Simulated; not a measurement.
# La2Fe2O6, r2SCAN +U: a self-consistent calculation at fixed positions

Program: an electronic-structure code (development build), plane waves with its own PAW datasets. The cell matches entry 1561808 of the Crystallography Open Database, at 0.999 times its volume per atom.

## Input

Lengths are in Å, energies in eV and positions fractional. Keys for the starting density, mixing and convergence are left out.

```yaml
crystal:
  lattice:
    - [2.81368661, 1.62448122, 4.55984871]
    - [-2.81368661, 1.62448122, 4.55984871]
    - [0.0, -3.24896244, 4.55984871]
  atoms:
    - { symbol: La, position: [0.25, 0.25, 0.25] }
    - { symbol: La, position: [0.75, 0.75, 0.75] }
    - { symbol: Fe, position: [0.0, 0.0, 0.0] }
    - { symbol: Fe, position: [0.5, 0.5, 0.5] }
    - { symbol: O, position: [0.30786, 0.19204, 0.75] }
    - { symbol: O, position: [0.75, 0.30786, 0.19204] }
    - { symbol: O, position: [0.19204, 0.75, 0.30786] }
    - { symbol: O, position: [0.69214, 0.80796, 0.25] }
    - { symbol: O, position: [0.25, 0.69214, 0.80796] }
    - { symbol: O, position: [0.80796, 0.25, 0.69214] }
kpoints:
  mp_grid: { grid: [4, 4, 4], shift: [0.5, 0.5, 0.5] }
magnetization:
  spin_polarized: true
scf:
  occupations: { method: cold, width: 0.0214 }
hamiltonian:
  pseudopotentials: { kind: paw }
  xc: r2scan
  hubbard:
    projectors: all-electron-ortho-atomic
    sites: [{ species: Fe, l: d, u_eff: 5.55 }]
basis:
  ecutwfc: 500
```

## Result

- Free energy: -24920.9089 eV per cell, -2492.0909 eV per atom (its zero depends on the PAW datasets)
- Energy extrapolated to zero smearing: -24920.9089 eV per cell
- Valence electrons: 90
- k-points at the start of the run: 32 (the crystal's symmetry wasn't imposed)
- Spin: collinear
- Total spin moment of the cell: about 0.0 μB

Electrons near each atom are the smooth valence density's integral over a sphere (radii in Å: La 1.40, Fe 1.40, O 0.95). The spheres may overlap, only waves up to 11 Å⁻¹ are summed, and the values aren't ionic charges. The spin moments are the program's own, from other spheres that don't overlap.

| Atom | Electrons | Spin moment, μB |
|---|---|---|
| La 1 | 8.10 | 0.00 |
| La 2 | 8.10 | 0.00 |
| Fe 3 | 15.80 | 4.04 |
| Fe 4 | 15.80 | -4.04 |
| O 5 | 5.75 | 0.00 |
| O 6 | 5.75 | 0.00 |
| O 7 | 5.75 | 0.00 |
| O 8 | 5.75 | 0.00 |
| O 9 | 5.75 | 0.00 |
| O 10 | 5.75 | 0.00 |

Long-wave Fourier components of the smooth valence density, as the integral over the cell of the density times exp(-iG·r), in electrons:

| h k l | d, Å | Re | Im |
|---|---|---|---|
| 1 1 1 | 4.560 | 0.02 | 0.00 |
| 0 1 1 | 3.969 | 22.6 | 0.00 |
| 1 0 1 | 3.969 | 22.6 | 0.00 |
| 1 1 0 | 3.969 | 22.6 | 0.00 |
| 1 -1 0 | 2.814 | 18.7 | 0.00 |
| 0 1 -1 | 2.814 | 18.7 | 0.00 |
| 1 0 -1 | 2.814 | 18.7 | 0.00 |
| 1 2 1 | 2.799 | 20.8 | 0.00 |
| 2 1 1 | 2.799 | 20.8 | 0.00 |
| 1 1 2 | 2.799 | 20.8 | 0.00 |
| 0 2 1 | 2.394 | 10.5 | 0.00 |
| 2 0 1 | 2.394 | -10.5 | 0.00 |
| 1 2 0 | 2.394 | -10.5 | 0.00 |
| 2 1 0 | 2.394 | 10.5 | 0.00 |

This state isn't known to be the ground state.
